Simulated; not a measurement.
# Er3Ge2RhAl3, PBE: a self-consistent calculation at fixed positions

Program: an electronic-structure code (development build), plane waves with its own PAW datasets. The cell is a known structure type with other elements put in, then strained and with its atoms displaced. It was generated, and needn't be a real material.

## Input

Lengths are in Å, energies in eV and positions fractional. Keys for the starting density, mixing and convergence are left out.

```yaml
crystal:
  lattice:
    - [6.901318, 0.00119, 0.011732]
    - [-3.449629, 5.988168, -0.004559]
    - [0.007119, 0.000916, 4.188313]
  atoms:
    - { symbol: Er, position: [0.992995, 0.408935, 0.497779] }
    - { symbol: Er, position: [0.418148, 0.010263, 0.511088] }
    - { symbol: Er, position: [0.600489, 0.599009, 0.494835] }
    - { symbol: Ge, position: [0.655889, 0.337924, 0.041165] }
    - { symbol: Ge, position: [0.328554, 0.666046, 0.011592] }
    - { symbol: Rh, position: [0.998068, 0.001756, 0.533915] }
    - { symbol: Al, position: [0.776107, 0.006504, 0.998111] }
    - { symbol: Al, position: [0.225673, 0.239704, 0.027825] }
    - { symbol: Al, position: [0.003447, 0.759956, 0.01742] }
kpoints:
  mp_grid: { grid: [3, 3, 4], shift: [0.0, 0.5, 0.0] }
magnetization:
  spin_polarized: false
scf:
  occupations: { method: gaussian, width: 0.0166 }
  lower_state_search: "off"
hamiltonian:
  pseudopotentials: { kind: paw }
  xc: pbe
basis:
  ecutwfc: 420
```

## Result

- Free energy: -52869.1883 eV per cell, -5874.3543 eV per atom (its zero depends on the PAW datasets)
- Energy extrapolated to zero smearing: -52869.1802 eV per cell
- Valence electrons: 120
- k-points at the start of the run: 19
- Spin: not polarised

Electrons near each atom are the smooth valence density's integral over a sphere (radii in Å: Er 1.40, Ge 1.40, Rh 1.40, Al 1.40). The spheres may overlap, only waves up to 11 Å⁻¹ are summed, and the values aren't ionic charges.

| Atom | Electrons |
|---|---|
| Er 1 | 20.09 |
| Er 2 | 20.08 |
| Er 3 | 20.11 |
| Ge 4 | 13.15 |
| Ge 5 | 13.11 |
| Rh 6 | 16.44 |
| Al 7 | 2.20 |
| Al 8 | 2.23 |
| Al 9 | 2.21 |

Long-wave Fourier components of the smooth valence density, as its integral over the cell times exp(-iG·r), in electrons:

| h k l | d, Å | Re | Im |
|---|---|---|---|
| 0 1 0 | 5.989 | -8.30 | -0.54 |
| 1 0 0 | 5.981 | -8.40 | 2.27 |
| 1 -1 0 | 5.979 | -7.96 | -1.22 |
| 0 0 1 | 4.188 | -38.9 | -0.89 |
| 1 1 0 | 3.456 | 10.2 | -28.8 |
| 1 -2 0 | 3.455 | 13.7 | -29.1 |
| 2 -1 0 | 3.451 | 12.8 | 32.2 |
| 1 0 1 | 3.436 | -8.23 | 0.32 |
| 1 -1 1 | 3.435 | -10.5 | 2.97 |
| 0 1 1 | 3.433 | -12.3 | 6.92 |
| 0 1 -1 | 3.432 | -9.47 | -5.17 |
| 1 -1 -1 | 3.426 | -8.04 | -2.36 |
| 1 0 -1 | 3.426 | -12.7 | -6.72 |
| 0 2 0 | 2.994 | 26.1 | -2.46 |

This state isn't known to be the ground state.
